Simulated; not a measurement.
# Sm2Be2Te2, r2SCAN: a self-consistent calculation at fixed positions

Program: an electronic-structure code (development build), plane waves with its own PAW datasets. The cell is a known structure type with other elements put in, at an estimated volume. It was generated, and needn't be a real material.

## Input

Lengths are in Å, energies in eV and positions fractional. Keys for the starting density, mixing and convergence are left out.

```yaml
crystal:
  lattice:
    - [4.45723, 0.0, 0.0]
    - [0.0, 4.45723, 0.0]
    - [0.0, 0.0, 7.235366]
  atoms:
    - { symbol: Sm, position: [0.75, 0.25, 0.5] }
    - { symbol: Sm, position: [0.25, 0.75, 0.5] }
    - { symbol: Be, position: [0.25, 0.25, 0.166] }
    - { symbol: Be, position: [0.75, 0.75, 0.834] }
    - { symbol: Te, position: [0.25, 0.25, 0.723] }
    - { symbol: Te, position: [0.75, 0.75, 0.277] }
kpoints:
  mp_grid: { grid: [4, 4, 3], shift: [0.5, 0.5, 0.5] }
magnetization:
  spin_polarized: false
scf:
  occupations: { method: fermi_dirac }
  lower_state_search: "off"
hamiltonian:
  pseudopotentials: { kind: paw }
  xc: r2scan
basis:
  ecutwfc: 500
```

## Result

- Free energy: -30678.9782 eV per cell, -5113.1630 eV per atom (its zero depends on the PAW datasets)
- Energy extrapolated to zero smearing: -30678.8186 eV per cell
- Valence electrons: 68
- k-points at the start of the run: 6
- Spin: not polarised

Electrons near each atom are the smooth valence density's integral over a sphere (radii in Å: Sm 1.40, Be 1.31, Te 1.40). The spheres may overlap, only waves up to 11 Å⁻¹ are summed, and the values aren't ionic charges.

| Atom | Electrons |
|---|---|
| Sm 1 | 14.21 |
| Sm 2 | 14.21 |
| Be 3 | 1.17 |
| Be 4 | 1.17 |
| Te 5 | 14.45 |
| Te 6 | 14.45 |

Long-wave Fourier components of the smooth valence density, as its integral over the cell times exp(-iG·r), in electrons:

| h k l | d, Å | Re | Im |
|---|---|---|---|
| 0 0 1 | 7.235 | -31.6 | 0.00 |
| 0 1 1 | 3.795 | 20.7 | 0.00 |
| 0 1 -1 | 3.795 | -20.7 | 0.00 |
| 1 0 1 | 3.795 | 20.7 | 0.00 |
| 1 0 -1 | 3.795 | -20.7 | 0.00 |
| 0 0 2 | 3.618 | -0.79 | 0.00 |
| 1 1 0 | 3.152 | -2.51 | 0.00 |
| 1 -1 0 | 3.152 | 2.51 | 0.00 |
| 1 1 1 | 2.889 | -13.9 | 0.00 |
| 1 1 -1 | 2.889 | -13.9 | 0.00 |
| 1 -1 1 | 2.889 | 13.9 | 0.00 |
| 1 -1 -1 | 2.889 | 13.9 | 0.00 |
| 0 1 2 | 2.809 | -6.34 | 0.00 |
| 0 1 -2 | 2.809 | 6.34 | 0.00 |

A later search on this cell and these settings reached a state 24 meV per atom lower, so the state above isn't the ground state.
